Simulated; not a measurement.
# Sn4Y4Sc4, PBE with spin-orbit coupling: a self-consistent calculation at fixed positions

Program: an electronic-structure code (development build), plane waves with its own PAW datasets. The cell is a known structure type with other elements put in, at an estimated volume. It was generated, and needn't be a real material.

## Input

Lengths are in Å, energies in eV and positions fractional. Keys for the starting density, mixing and convergence are left out.

```yaml
crystal:
  lattice:
    - [7.148524, 0.0, 0.0]
    - [0.0, 4.675404, 0.0]
    - [0.0, 0.0, 8.131513]
  atoms:
    - { symbol: Sn, position: [0.2161, 0.25, 0.592] }
    - { symbol: Sn, position: [0.2839, 0.75, 0.092] }
    - { symbol: Sn, position: [0.7161, 0.25, 0.908] }
    - { symbol: Sn, position: [0.7839, 0.75, 0.408] }
    - { symbol: "Y", position: [0.802, 0.25, 0.569] }
    - { symbol: "Y", position: [0.698, 0.75, 0.069] }
    - { symbol: "Y", position: [0.302, 0.25, 0.931] }
    - { symbol: "Y", position: [0.198, 0.75, 0.431] }
    - { symbol: Sc, position: [0.538, 0.25, 0.285] }
    - { symbol: Sc, position: [0.962, 0.75, 0.785] }
    - { symbol: Sc, position: [0.038, 0.25, 0.215] }
    - { symbol: Sc, position: [0.462, 0.75, 0.715] }
kpoints:
  mp_grid: { grid: [3, 4, 3], shift: [0.0, 0.5, 0.5] }
magnetization:
  noncollinear: true
  spin_orbit: true
scf:
  occupations: { method: fermi_dirac }
hamiltonian:
  pseudopotentials: { kind: paw_fr }
  xc: pbe
basis:
  ecutwfc: 420
```

## Result

- Free energy: -48046.3096 eV per cell, -4003.8591 eV per atom (its zero depends on the PAW datasets)
- Energy extrapolated to zero smearing: -48046.0614 eV per cell
- Valence electrons: 144
- k-points at the start of the run: 8
- Spin: spinor wavefunctions, with every site's spin moment under 0.01 μB

Electrons near each atom are the smooth valence density's integral over a sphere (radii in Å: Sn 1.40, Y 1.40, Sc 1.40). The spheres may overlap, only waves up to 11 Å⁻¹ are summed, and the values aren't ionic charges.

| Atom | Electrons |
|---|---|
| Sn 1 | 12.65 |
| Sn 2 | 12.65 |
| Sn 3 | 12.65 |
| Sn 4 | 12.65 |
| Y 5 | 9.28 |
| Y 6 | 9.28 |
| Y 7 | 9.28 |
| Y 8 | 9.28 |
| Sc 9 | 9.54 |
| Sc 10 | 9.54 |
| Sc 11 | 9.54 |
| Sc 12 | 9.54 |

Long-wave Fourier components of the smooth valence density, as its integral over the cell times exp(-iG·r), in electrons:

| h k l | d, Å | Re | Im |
|---|---|---|---|
| 1 0 1 | 5.369 | -10.5 | 0.00 |
| 1 0 -1 | 5.369 | -10.5 | 0.00 |
| 0 0 2 | 4.066 | 6.52 | 0.00 |
| 0 1 1 | 4.053 | 3.50 | 0.00 |
| 0 1 -1 | 4.053 | -3.50 | 0.00 |
| 2 0 0 | 3.574 | -28.8 | 0.00 |
| 1 0 2 | 3.534 | -18.3 | 0.00 |
| 1 0 -2 | 3.534 | 18.3 | 0.00 |
| 1 1 1 | 3.526 | 7.51 | 0.00 |
| 1 1 -1 | 3.526 | 7.51 | 0.00 |
| 1 -1 1 | 3.526 | -7.51 | 0.00 |
| 1 -1 -1 | 3.526 | -7.51 | 0.00 |
| 2 0 1 | 3.272 | -10.3 | 0.00 |
| 2 0 -1 | 3.272 | 10.3 | 0.00 |

This state isn't known to be the ground state.
